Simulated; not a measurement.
# SiF, r2SCAN: a self-consistent calculation at fixed positions

Program: an electronic-structure code (development build), plane waves with its own PAW datasets. The system is an isolated atom, molecule or cluster in a periodic box.

## Input

Lengths are in Å, energies in eV and positions fractional. Keys for the starting density, mixing and convergence are left out.

```yaml
crystal:
  lattice:
    - [9.049291, 0.0, 0.0]
    - [0.0, 9.049291, 0.0]
    - [0.0, 0.0, 9.049291]
  atoms:
    - { symbol: Si, position: [0.5, 0.5, 0.40485909], spin: 1.5 }
    - { symbol: F, position: [0.5, 0.5, 0.59514091], spin: 1.5 }
kpoints:
  mp_grid: { grid: [1, 1, 1], shift: [0.0, 0.0, 0.0] }
magnetization:
  spin_polarized: true
scf:
  occupations: { method: methfessel_paxton, width: 0.03 }
hamiltonian:
  pseudopotentials: { kind: paw }
  xc: r2scan
basis:
  ecutwfc: 500
```

## Result

- Free energy: -1446.3830 eV per cell, -723.1915 eV per atom (its zero depends on the PAW datasets)
- Energy extrapolated to zero smearing: -1446.3830 eV per cell
- Valence electrons: 11
- k-points at the start of the run: 1 (the crystal's symmetry wasn't imposed)
- Spin: collinear
- Total spin moment of the cell: about 1.0 μB

Electrons near each atom are the smooth valence density's integral over a sphere (radii in Å: Si 1.40, F 0.96). The spheres may overlap, only waves up to 11 Å⁻¹ are summed, and the values aren't ionic charges. The spin moments are the program's own, from other spheres that don't overlap.

| Atom | Electrons | Spin moment, μB |
|---|---|---|
| Si 1 | 3.31 | 0.11 |
| F 2 | 6.73 | 0.05 |

Long-wave Fourier components of the smooth valence density, as its integral over the cell times exp(-iG·r), in electrons:

| h k l | d, Å | Re | Im |
|---|---|---|---|
| 0 0 1 | 9.049 | -8.40 | 2.06 |
| 0 1 0 | 9.049 | -10.2 | 0.00 |
| 1 0 0 | 9.049 | -10.2 | 0.00 |
| 0 1 1 | 6.399 | 7.85 | -2.20 |
| 0 1 -1 | 6.399 | 7.85 | 2.20 |
| 1 0 1 | 6.399 | 7.85 | -2.20 |
| 1 0 -1 | 6.399 | 7.85 | 2.20 |
| 1 1 0 | 6.399 | 9.39 | 0.00 |
| 1 -1 0 | 6.399 | 9.72 | 0.00 |
| 1 1 1 | 5.225 | -7.26 | 2.41 |
| 1 1 -1 | 5.225 | -7.26 | -2.41 |
| 1 -1 1 | 5.225 | -7.48 | 2.22 |
| 1 -1 -1 | 5.225 | -7.48 | -2.22 |
| 0 0 2 | 4.525 | 2.89 | -3.95 |

This state isn't known to be the ground state.
